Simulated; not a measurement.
# O4W, r2SCAN: a self-consistent calculation at fixed positions

Program: an electronic-structure code (development build), plane waves with its own PAW datasets. The system is an isolated atom, molecule or cluster in a periodic box.

## Input

Lengths are in Å, energies in eV and positions fractional. Keys for the starting density, mixing and convergence are left out.

```yaml
crystal:
  lattice:
    - [11.848151, 0.0, 0.0]
    - [0.0, 11.848151, 0.0]
    - [0.0, 0.0, 11.848151]
  atoms:
    - { symbol: O, position: [0.403251376, 0.570805508, 0.586139974] }
    - { symbol: O, position: [0.42037538, 0.427006887, 0.391617855] }
    - { symbol: W, position: [0.5, 0.5, 0.5], spin: 1 }
    - { symbol: O, position: [0.534883648, 0.622864502, 0.417579971] }
    - { symbol: O, position: [0.535618671, 0.359291057, 0.584589997] }
kpoints:
  mp_grid: { grid: [1, 1, 1], shift: [0.0, 0.0, 0.0] }
magnetization:
  spin_polarized: true
scf:
  occupations: { method: fermi_dirac }
hamiltonian:
  pseudopotentials: { kind: paw }
  xc: r2scan
basis:
  ecutwfc: 500
```

## Result

- Free energy: -12664.4825 eV per cell, -2532.8965 eV per atom (its zero depends on the PAW datasets)
- Energy extrapolated to zero smearing: -12664.4683 eV per cell
- Valence electrons: 38
- k-points at the start of the run: 1
- Spin: collinear
- Total spin moment of the cell: about -2.0 μB

Electrons near each atom are the smooth valence density's integral over a sphere (radii in Å: O 0.95, W 1.40). The spheres may overlap, only waves up to 11 Å⁻¹ are summed, and the values aren't ionic charges. The spin moments are the program's own, from other spheres that don't overlap.

| Atom | Electrons | Spin moment, μB |
|---|---|---|
| O 1 | 5.64 | -0.26 |
| O 2 | 5.55 | -0.37 |
| W 3 | 13.62 | 0.11 |
| O 4 | 5.55 | -0.54 |
| O 5 | 5.40 | -0.77 |

Long-wave Fourier components of the smooth valence density, as its integral over the cell times exp(-iG·r), in electrons:

| h k l | d, Å | Re | Im |
|---|---|---|---|
| 0 0 1 | 11.848 | -33.0 | -0.64 |
| 0 1 0 | 11.848 | -31.6 | -0.55 |
| 1 0 0 | 11.848 | -34.7 | -3.84 |
| 0 1 1 | 8.378 | 29.0 | 1.03 |
| 0 1 -1 | 8.378 | 26.2 | -0.59 |
| 1 0 1 | 8.378 | 30.2 | 3.67 |
| 1 0 -1 | 8.378 | 30.3 | 2.23 |
| 1 1 0 | 8.378 | 29.2 | 4.65 |
| 1 -1 0 | 8.378 | 28.5 | 3.33 |
| 1 1 1 | 6.840 | -27.4 | -1.84 |
| 1 1 -1 | 6.840 | -23.9 | -5.07 |
| 1 -1 1 | 6.840 | -23.2 | -6.13 |
| 1 -1 -1 | 6.840 | -26.6 | 0.57 |
| 0 0 2 | 5.924 | 20.5 | 0.49 |

This state isn't known to be the ground state.
